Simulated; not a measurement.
# CdTa3, a composed functional: a self-consistent calculation at fixed positions

Program: an electronic-structure code (development build), plane waves with its own PAW datasets. The cell is a known structure type with other elements put in, at an estimated volume. It was generated, and needn't be a real material.

## Input

Lengths are in Å, energies in eV and positions fractional. Keys for the starting density, mixing and convergence are left out.

```yaml
crystal:
  lattice:
    - [5.117756, 0.0, 0.0]
    - [0.0, 5.117756, 0.0]
    - [0.0, 0.0, 5.117756]
  atoms:
    - { symbol: Cd, position: [0.0, 0.0, 0.0] }
    - { symbol: Ta, position: [0.5, 0.0, 0.5] }
    - { symbol: Ta, position: [0.0, 0.5, 0.5] }
    - { symbol: Ta, position: [0.5, 0.5, 0.0] }
kpoints:
  mp_grid: { grid: [4, 4, 4], shift: [0.0, 0.0, 0.0] }
magnetization:
  spin_polarized: false
scf:
  occupations: { method: gaussian, width: 0.1326 }
  lower_state_search: "off"
hamiltonian:
  pseudopotentials: { kind: paw }
  xc: { exchange: { rpbe: 0.41, rpw86: 0.59 }, correlation: lyp }
basis:
  ecutwfc: 420
```

## Result

- Free energy: -38178.0683 eV per cell, -9544.5171 eV per atom (its zero depends on the PAW datasets)
- Energy extrapolated to zero smearing: -38178.0206 eV per cell
- Valence electrons: 59
- k-points at the start of the run: 10
- Spin: not polarised

Electrons near each atom are the smooth valence density's integral over a sphere (radii in Å: Cd 1.40, Ta 1.40). The spheres may overlap, only waves up to 11 Å⁻¹ are summed, and the values aren't ionic charges.

| Atom | Electrons |
|---|---|
| Cd 1 | 18.55 |
| Ta 2 | 10.59 |
| Ta 3 | 10.59 |
| Ta 4 | 10.59 |

Long-wave Fourier components of the smooth valence density, as its integral over the cell times exp(-iG·r), in electrons:

| h k l | d, Å | Re | Im |
|---|---|---|---|
| 0 0 1 | 5.118 | 7.24 | 0.00 |
| 0 1 0 | 5.118 | 7.24 | 0.00 |
| 1 0 0 | 5.118 | 7.24 | 0.00 |
| 0 1 1 | 3.619 | 7.29 | 0.00 |
| 0 1 -1 | 3.619 | 7.29 | 0.00 |
| 1 0 1 | 3.619 | 7.29 | 0.00 |
| 1 0 -1 | 3.619 | 7.29 | 0.00 |
| 1 1 0 | 3.619 | 7.29 | 0.00 |
| 1 -1 0 | 3.619 | 7.29 | 0.00 |
| 1 1 1 | 2.955 | 32.1 | 0.00 |
| 1 1 -1 | 2.955 | 32.1 | 0.00 |
| 1 -1 1 | 2.955 | 32.1 | 0.00 |
| 1 -1 -1 | 2.955 | 32.1 | 0.00 |
| 0 0 2 | 2.559 | 27.5 | 0.00 |

This state isn't known to be the ground state.
